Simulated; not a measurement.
# Y2Ge4O2Br2Bi2, a composed functional: a self-consistent calculation at fixed positions

Program: an electronic-structure code (development build), plane waves with its own PAW datasets. The cell is a stack of two films. It was generated, and needn't be a real material.

## Input

Lengths are in Å, energies in eV and positions fractional. Keys for the starting density, mixing and convergence are left out.

```yaml
crystal:
  lattice:
    - [3.987502, 0.01939, 0.181099]
    - [1.054217, 8.612781, -0.232161]
    - [0.377243, -0.272325, 7.997361]
  atoms:
    - { symbol: "Y", position: [0.496577, 0.942399, 0.26939] }
    - { symbol: "Y", position: [0.271057, 0.367356, 0.221944] }
    - { symbol: Ge, position: [0.090388, 0.710616, 0.128403] }
    - { symbol: Ge, position: [0.632216, 0.611532, 0.333167] }
    - { symbol: Ge, position: [0.85886, 0.181755, 0.38462] }
    - { symbol: Ge, position: [0.906315, 0.105836, 0.06402] }
    - { symbol: O, position: [0.055386, 0.62879, 0.607886] }
    - { symbol: O, position: [0.519989, 0.642981, 0.800149] }
    - { symbol: Br, position: [0.539942, 0.281152, 0.589436] }
    - { symbol: Br, position: [0.050388, 0.980042, 0.831373] }
    - { symbol: Bi, position: [0.53182, 0.797641, 0.602456] }
    - { symbol: Bi, position: [0.038667, 0.468365, 0.827208] }
kpoints:
  mp_grid: { grid: [5, 2, 3], shift: [0.5, 0.0, 0.5] }
magnetization:
  spin_polarized: false
scf:
  occupations: { method: cold, width: 0.0583 }
  lower_state_search: "off"
hamiltonian:
  pseudopotentials: { kind: paw }
  xc: { exchange: r2scan, correlation: pbe }
basis:
  ecutwfc: 500
```

## Result

- Free energy: -56463.8930 eV per cell, -4705.3244 eV per atom (its zero depends on the PAW datasets)
- Energy extrapolated to zero smearing: -56463.8927 eV per cell
- Valence electrons: 134
- k-points at the start of the run: 16
- Spin: not polarised

Electrons near each atom are the smooth valence density's integral over a sphere (radii in Å: Y 1.40, Ge 1.40, O 0.95, Br 1.40, Bi 1.40). The spheres may overlap, only waves up to 11 Å⁻¹ are summed, and the values aren't ionic charges.

| Atom | Electrons |
|---|---|
| Y 1 | 8.94 |
| Y 2 | 8.85 |
| Ge 3 | 12.81 |
| Ge 4 | 13.01 |
| Ge 5 | 13.51 |
| Ge 6 | 13.27 |
| O 7 | 5.55 |
| O 8 | 5.59 |
| Br 9 | 6.46 |
| Br 10 | 6.41 |
| Bi 11 | 12.83 |
| Bi 12 | 12.58 |

Long-wave Fourier components of the smooth valence density, as its integral over the cell times exp(-iG·r), in electrons:

| h k l | d, Å | Re | Im |
|---|---|---|---|
| 0 1 0 | 8.593 | -6.85 | 11.2 |
| 0 0 1 | 7.959 | -4.09 | -16.1 |
| 0 1 -1 | 6.045 | 10.4 | 6.10 |
| 0 1 1 | 5.653 | -4.51 | -12.1 |
| 0 2 0 | 4.296 | -8.44 | -22.3 |
| 0 0 2 | 3.979 | -16.7 | -2.68 |
| 1 0 0 | 3.941 | 9.99 | 8.39 |
| 0 2 -1 | 3.891 | 27.4 | -10.4 |
| 1 1 0 | 3.774 | 6.92 | -6.55 |
| 0 1 -2 | 3.707 | -0.51 | 0.00 |
| 1 0 1 | 3.681 | 31.3 | -11.4 |
| 0 2 1 | 3.679 | 2.09 | 5.82 |
| 0 1 2 | 3.522 | 28.3 | -15.7 |
| 1 1 1 | 3.501 | 8.85 | 3.50 |

This state isn't known to be the ground state.
